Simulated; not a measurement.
# Mn2C3Er2, PBE: a self-consistent calculation at fixed positions

Program: an electronic-structure code (development build), plane waves with its own PAW datasets. The cell is a known structure type with other elements put in, then strained and with its atoms displaced. It was generated, and needn't be a real material.

## Input

Lengths are in Å, energies in eV and positions fractional. Keys for the starting density, mixing and convergence are left out.

```yaml
crystal:
  lattice:
    - [0.020998, 3.17914, 0.010025]
    - [5.699014, -1.552893, 0.02003]
    - [1.998355, -0.002931, -5.049822]
  atoms:
    - { symbol: Mn, position: [0.174506, 0.309232, 0.667014] }
    - { symbol: Mn, position: [0.823556, 0.693915, 0.327812] }
    - { symbol: C, position: [0.969039, 0.981894, 0.983014] }
    - { symbol: Er, position: [0.419624, 0.80046, 0.852516] }
    - { symbol: Er, position: [0.621957, 0.201473, 0.194724] }
    - { symbol: C, position: [0.756395, 0.498806, 0.736108] }
    - { symbol: C, position: [0.207814, 0.498895, 0.268746] }
kpoints:
  mp_grid: { grid: [6, 4, 4], shift: [0.5, 0.0, 0.5] }
magnetization:
  spin_polarized: false
scf:
  occupations: { method: fermi_dirac }
  lower_state_search: "off"
hamiltonian:
  pseudopotentials: { kind: paw }
  xc: pbe
basis:
  ecutwfc: 420
```

## Result

- Free energy: -32722.4302 eV per cell, -4674.6329 eV per atom (its zero depends on the PAW datasets)
- Energy extrapolated to zero smearing: -32721.9097 eV per cell
- Valence electrons: 86
- k-points at the start of the run: 48
- Spin: not polarised

Electrons near each atom are the smooth valence density's integral over a sphere (radii in Å: Mn 1.40, C 1.06, Er 1.40). The spheres may overlap, only waves up to 11 Å⁻¹ are summed, and the values aren't ionic charges.

| Atom | Electrons |
|---|---|
| Mn 1 | 15.05 |
| Mn 2 | 15.11 |
| C 3 | 3.94 |
| Er 4 | 20.50 |
| Er 5 | 20.19 |
| C 6 | 3.70 |
| C 7 | 3.83 |

Long-wave Fourier components of the smooth valence density, as its integral over the cell times exp(-iG·r), in electrons:

| h k l | d, Å | Re | Im |
|---|---|---|---|
| 0 1 0 | 5.318 | -1.23 | 0.40 |
| 0 0 1 | 5.059 | 7.69 | -2.44 |
| 0 1 1 | 4.594 | 4.23 | 4.76 |
| 0 1 -1 | 3.139 | 18.3 | 4.56 |
| 1 0 0 | 3.058 | -10.8 | 3.72 |
| 1 -1 0 | 3.034 | -7.70 | 3.32 |
| 0 2 1 | 2.812 | -27.3 | 4.77 |
| 1 0 1 | 2.739 | 12.5 | -0.53 |
| 1 -1 -1 | 2.738 | 7.77 | -0.49 |
| 0 1 2 | 2.696 | -30.3 | 8.09 |
| 0 2 0 | 2.659 | -29.9 | 1.11 |
| 0 0 2 | 2.529 | -25.0 | 4.31 |
| 1 0 -1 | 2.510 | -36.0 | 0.43 |
| 1 -1 1 | 2.484 | -34.1 | 6.29 |

This state isn't known to be the ground state.
